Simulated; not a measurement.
# H2Cr, PBE +U with spin-orbit coupling: a self-consistent calculation at fixed positions

Program: an electronic-structure code (development build), plane waves with its own PAW datasets. The cell matches entry 4124683 of the Crystallography Open Database, at 1.002 times its volume per atom.

## Input

Lengths are in Å, energies in eV and positions fractional. Keys for the starting density, mixing and convergence are left out.

```yaml
crystal:
  lattice:
    - [0.0, 1.931426, 1.931426]
    - [1.931426, 0.0, 1.931426]
    - [1.931426, 1.931426, 0.0]
  atoms:
    - { symbol: H, position: [0.25, 0.25, 0.25] }
    - { symbol: H, position: [0.75, 0.75, 0.75] }
    - { symbol: Cr, position: [0.0, 0.0, 0.0], spin: 3, spin_axis: [0.70711, 0.70711, 0.0] }
kpoints:
  mp_grid: { grid: [8, 8, 8], shift: [0.0, 0.0, 0.0] }
magnetization:
  noncollinear: true
  spin_orbit: true
scf:
  occupations: { method: fermi_dirac }
hamiltonian:
  pseudopotentials: { kind: paw_fr }
  xc: pbe
  hubbard:
    sites: [{ species: Cr, l: d, u: 1.85, j: 0.85 }]
    projectors: all-electron-ortho-atomic
basis:
  ecutwfc: 420
```

## Result

- Free energy: -3408.0350 eV per cell, -1136.0117 eV per atom (its zero depends on the PAW datasets)
- Energy extrapolated to zero smearing: -3408.0249 eV per cell
- Valence electrons: 16
- k-points at the start of the run: 95
- Spin: spinor wavefunctions
- Total spin moment of the cell: about (0.5, 0.5, 0.0) μB

Electrons near each atom are the smooth valence density's integral over a sphere (radii in Å: H 0.66, Cr 1.40). The spheres may overlap, only waves up to 11 Å⁻¹ are summed, and the values aren't ionic charges. The spin moments are the program's own, under a smooth weight round each atom that overlaps its neighbours', so an atom can show some of a neighbour's spin and they needn't add up to the total.

| Atom | Electrons | Spin moment (x, y, z), μB |
|---|---|---|
| H 1 | 0.87 | 0.23, 0.23, 0.00 |
| H 2 | 0.87 | 0.23, 0.23, 0.00 |
| Cr 3 | 14.70 | 0.41, 0.41, 0.00 |

Eigenvalues of the Hubbard occupation matrices (spin and orbital together):

- Cr 3 3d: 0.36 0.36 0.41 0.41 0.41 0.56 0.56 0.56 0.91 0.91

Long-wave Fourier components of the smooth valence density, as its integral over the cell times exp(-iG·r), in electrons:

| h k l | d, Å | Re | Im |
|---|---|---|---|
| 0 1 0 | 2.230 | 7.40 | 0.00 |
| 1 0 0 | 2.230 | 7.40 | 0.00 |
| 1 1 1 | 2.230 | 7.40 | 0.00 |
| 0 0 1 | 2.230 | 7.40 | 0.00 |
| 0 1 1 | 1.931 | 5.50 | 0.00 |
| 1 0 1 | 1.931 | 5.50 | 0.00 |
| 1 1 0 | 1.931 | 5.50 | 0.00 |
| 1 2 1 | 1.366 | 4.24 | 0.00 |
| 2 1 1 | 1.366 | 4.24 | 0.00 |
| 0 1 -1 | 1.366 | 4.24 | 0.00 |
| 1 0 -1 | 1.366 | 4.24 | 0.00 |
| 1 1 2 | 1.366 | 4.24 | 0.00 |
| 1 -1 0 | 1.366 | 4.24 | 0.00 |
| 0 2 1 | 1.165 | 2.62 | 0.00 |

This state isn't known to be the ground state.
